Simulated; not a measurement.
# AuNi, PBE: a self-consistent calculation at fixed positions

Program: an electronic-structure code (development build), plane waves with its own PAW datasets. The system is an isolated atom, molecule or cluster in a periodic box.

## Input

Lengths are in Å, energies in eV and positions fractional. Keys for the starting density, mixing and convergence are left out.

```yaml
crystal:
  lattice:
    - [7.006898, 0.0, 0.0]
    - [0.0, 10.682491, 0.0]
    - [0.0, 0.0, 9.062534]
  atoms:
    - { symbol: Au, position: [0.847494, 0.573984, 0.151919] }
    - { symbol: Ni, position: [0.967015, 0.858938, 0.103948] }
kpoints:
  mp_grid: { grid: [1, 1, 1], shift: [0.0, 0.0, 0.0] }
magnetization:
  spin_polarized: false
scf:
  occupations: { method: fermi_dirac }
  lower_state_search: "off"
hamiltonian:
  pseudopotentials: { kind: paw }
  xc: pbe
basis:
  ecutwfc: 420
```

## Result

- Free energy: -18982.5282 eV per cell, -9491.2641 eV per atom (its zero depends on the PAW datasets)
- Energy extrapolated to zero smearing: -18982.3642 eV per cell
- Valence electrons: 37
- k-points at the start of the run: 1
- Spin: not polarised

Electrons near each atom are the smooth valence density's integral over a sphere (radii in Å: Au 1.40, Ni 1.38). The spheres may overlap, only waves up to 11 Å⁻¹ are summed, and the values aren't ionic charges.

| Atom | Electrons |
|---|---|
| Au 1 | 17.58 |
| Ni 2 | 16.76 |

Long-wave Fourier components of the smooth valence density, as its integral over the cell times exp(-iG·r), in electrons:

| h k l | d, Å | Re | Im |
|---|---|---|---|
| 0 1 0 | 10.682 | -5.48 | 21.8 |
| 0 0 1 | 9.062 | 24.1 | -25.2 |
| 1 0 0 | 7.007 | 26.4 | 17.6 |
| 0 1 1 | 6.911 | 13.7 | 21.0 |
| 0 1 -1 | 6.911 | -14.9 | 8.70 |
| 1 1 0 | 5.859 | -7.27 | 6.81 |
| 1 -1 0 | 5.859 | 10.3 | -26.8 |
| 1 0 1 | 5.543 | 31.0 | -6.94 |
| 1 0 -1 | 5.543 | 5.11 | 27.8 |
| 0 2 0 | 5.341 | 6.23 | 2.71 |
| 1 1 1 | 4.920 | 0.28 | 13.9 |
| 1 1 -1 | 4.920 | -4.90 | 0.01 |
| 1 -1 1 | 4.920 | -10.3 | -22.6 |
| 1 -1 -1 | 4.920 | 27.2 | -11.3 |

This state isn't known to be the ground state.
